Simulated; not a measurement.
# Rb2F6V2, r2SCAN +U: a self-consistent calculation at fixed positions

Program: an electronic-structure code (development build), plane waves with its own PAW datasets. The cell matches entry 4344528 of the Crystallography Open Database, at 0.994 times its volume per atom.

## Input

Lengths are in Å, energies in eV and positions fractional. Keys for the starting density, mixing and convergence are left out.

```yaml
crystal:
  lattice:
    - [8.34845916, 0.0, 0.0]
    - [0.0, 4.17422958, 0.0]
    - [0.0, 0.0, 4.17422958]
  atoms:
    - { symbol: Rb, position: [0.0, 0.0, 0.0] }
    - { symbol: Rb, position: [0.5, 0.0, 0.0] }
    - { symbol: F, position: [0.25, 0.5, 0.0] }
    - { symbol: F, position: [0.75, 0.5, 0.0] }
    - { symbol: F, position: [0.0, 0.5, 0.5] }
    - { symbol: F, position: [0.5, 0.5, 0.5] }
    - { symbol: F, position: [0.25, 0.0, 0.5] }
    - { symbol: F, position: [0.75, 0.0, 0.5] }
    - { symbol: V, position: [0.25, 0.5, 0.5], spin: 2.0 }
    - { symbol: V, position: [0.75, 0.5, 0.5], spin: -2.0 }
kpoints:
  mp_grid: { grid: [2, 4, 4], shift: [0.5, 0.0, 0.0] }
magnetization:
  spin_polarized: true
scf:
  occupations: { method: fermi_dirac, width: 0.0303 }
hamiltonian:
  pseudopotentials: { kind: paw }
  xc: r2scan
  hubbard:
    projectors: all-electron-ortho-atomic
    sites: [{ species: V, l: d, u_eff: 1.19 }]
basis:
  ecutwfc: 500
```

## Result

- Free energy: -17261.5892 eV per cell, -1726.1589 eV per atom (its zero depends on the PAW datasets)
- Energy extrapolated to zero smearing: -17261.5892 eV per cell
- Valence electrons: 86
- k-points at the start of the run: 6
- Spin: collinear
- Total spin moment of the cell: about 0.0 μB

Electrons near each atom are the smooth valence density's integral over a sphere (radii in Å: Rb 1.40, F 0.96, V 1.40). The spheres may overlap, only waves up to 11 Å⁻¹ are summed, and the values aren't ionic charges. The spin moments are the program's own, from other spheres that don't overlap.

| Atom | Electrons | Spin moment, μB |
|---|---|---|
| Rb 1 | 7.49 | 0.00 |
| Rb 2 | 7.49 | 0.00 |
| F 3 | 6.77 | 0.03 |
| F 4 | 6.77 | -0.03 |
| F 5 | 6.77 | 0.00 |
| F 6 | 6.77 | 0.00 |
| F 7 | 6.77 | 0.03 |
| F 8 | 6.77 | -0.03 |
| V 9 | 12.22 | 2.28 |
| V 10 | 12.22 | -2.28 |

Long-wave Fourier components of the smooth valence density, as its integral over the cell times exp(-iG·r), in electrons:

| h k l | d, Å | Re | Im |
|---|---|---|---|
| 0 0 1 | 4.174 | -20.9 | 0.00 |
| 0 1 0 | 4.174 | -20.9 | 0.00 |
| 2 0 0 | 4.174 | -20.9 | 0.00 |
| 0 1 1 | 2.952 | 13.8 | 0.00 |
| 0 1 -1 | 2.952 | 13.8 | 0.00 |
| 2 0 1 | 2.952 | 13.8 | 0.00 |
| 2 0 -1 | 2.952 | 13.8 | 0.00 |
| 2 1 0 | 2.952 | 13.8 | 0.00 |
| 2 -1 0 | 2.952 | 13.8 | 0.00 |
| 2 1 1 | 2.410 | 20.4 | 0.00 |
| 2 1 -1 | 2.410 | 20.4 | 0.00 |
| 2 -1 1 | 2.410 | 20.4 | 0.00 |
| 2 -1 -1 | 2.410 | 20.4 | 0.00 |
| 0 0 2 | 2.087 | 41.6 | 0.00 |

This state isn't known to be the ground state.
